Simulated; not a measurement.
# PdN4In2, r2SCAN +U: a self-consistent calculation at fixed positions

Program: an electronic-structure code (development build), plane waves with its own PAW datasets. The cell is a known structure type with other elements put in, then strained and with its atoms displaced. It was generated, and needn't be a real material.

## Input

Lengths are in Å, energies in eV and positions fractional. Keys for the starting density, mixing and convergence are left out.

```yaml
crystal:
  lattice:
    - [-0.058256, 3.849272, -0.026338]
    - [4.058572, -0.058256, 0.032414]
    - [1.950681, 1.93571, -5.770268]
  atoms:
    - { symbol: Pd, position: [0.97862, 0.002706, 0.98639] }
    - { symbol: "N", position: [0.466466, 0.008201, 0.004038] }
    - { symbol: "N", position: [0.016317, 0.491085, 0.981289] }
    - { symbol: In, position: [0.363398, 0.384857, 0.27822] }
    - { symbol: In, position: [0.653437, 0.660929, 0.694948] }
    - { symbol: "N", position: [0.763177, 0.230146, 0.497638] }
    - { symbol: "N", position: [0.204016, 0.729224, 0.499043] }
kpoints:
  mp_grid: { grid: [5, 5, 3], shift: [0.5, 0.0, 0.0] }
magnetization:
  spin_polarized: false
scf:
  occupations: { method: gaussian, width: 0.0372 }
  lower_state_search: "off"
hamiltonian:
  pseudopotentials: { kind: paw }
  xc: r2scan
  hubbard:
    projectors: atomic
    sites: [{ species: Pd, l: d, u: 3.06, j: 0.52 }]
basis:
  ecutwfc: 500
```

## Result

- Free energy: -19739.3943 eV per cell, -2819.9135 eV per atom (its zero depends on the PAW datasets)
- Energy extrapolated to zero smearing: -19739.3926 eV per cell
- Valence electrons: 64
- k-points at the start of the run: 38
- Spin: not polarised

Electrons near each atom are the smooth valence density's integral over a sphere (radii in Å: Pd 1.40, N 1.02, In 1.40). The spheres may overlap, only waves up to 11 Å⁻¹ are summed, and the values aren't ionic charges.

| Atom | Electrons |
|---|---|
| Pd 1 | 17.96 |
| N 2 | 4.81 |
| N 3 | 4.74 |
| In 4 | 11.35 |
| In 5 | 11.48 |
| N 6 | 4.60 |
| N 7 | 4.63 |

Eigenvalues of the Hubbard occupation matrices (for one spin):

- Pd 1 4d: 0.78 0.94 0.96 0.96 0.98

Long-wave Fourier components of the smooth valence density, as its integral over the cell times exp(-iG·r), in electrons:

| h k l | d, Å | Re | Im |
|---|---|---|---|
| 0 0 1 | 5.772 | 9.97 | 1.19 |
| 0 1 0 | 3.847 | 2.01 | 1.00 |
| 0 1 1 | 3.808 | 3.31 | 0.55 |
| 1 0 1 | 3.665 | 1.07 | 1.73 |
| 1 0 0 | 3.636 | 3.94 | 1.27 |
| 0 0 2 | 2.886 | 11.5 | 0.51 |
| 1 -1 0 | 2.833 | 12.6 | 2.82 |
| 0 1 -1 | 2.815 | 23.4 | -3.90 |
| 0 1 2 | 2.770 | 23.9 | 0.76 |
| 1 1 1 | 2.752 | 12.2 | -1.49 |
| 1 0 2 | 2.739 | 24.0 | 4.74 |
| 1 0 -1 | 2.703 | 21.9 | -2.70 |
| 1 -1 1 | 2.565 | 7.07 | 1.25 |
| 1 -1 -1 | 2.522 | 6.20 | 0.41 |

This state isn't known to be the ground state.
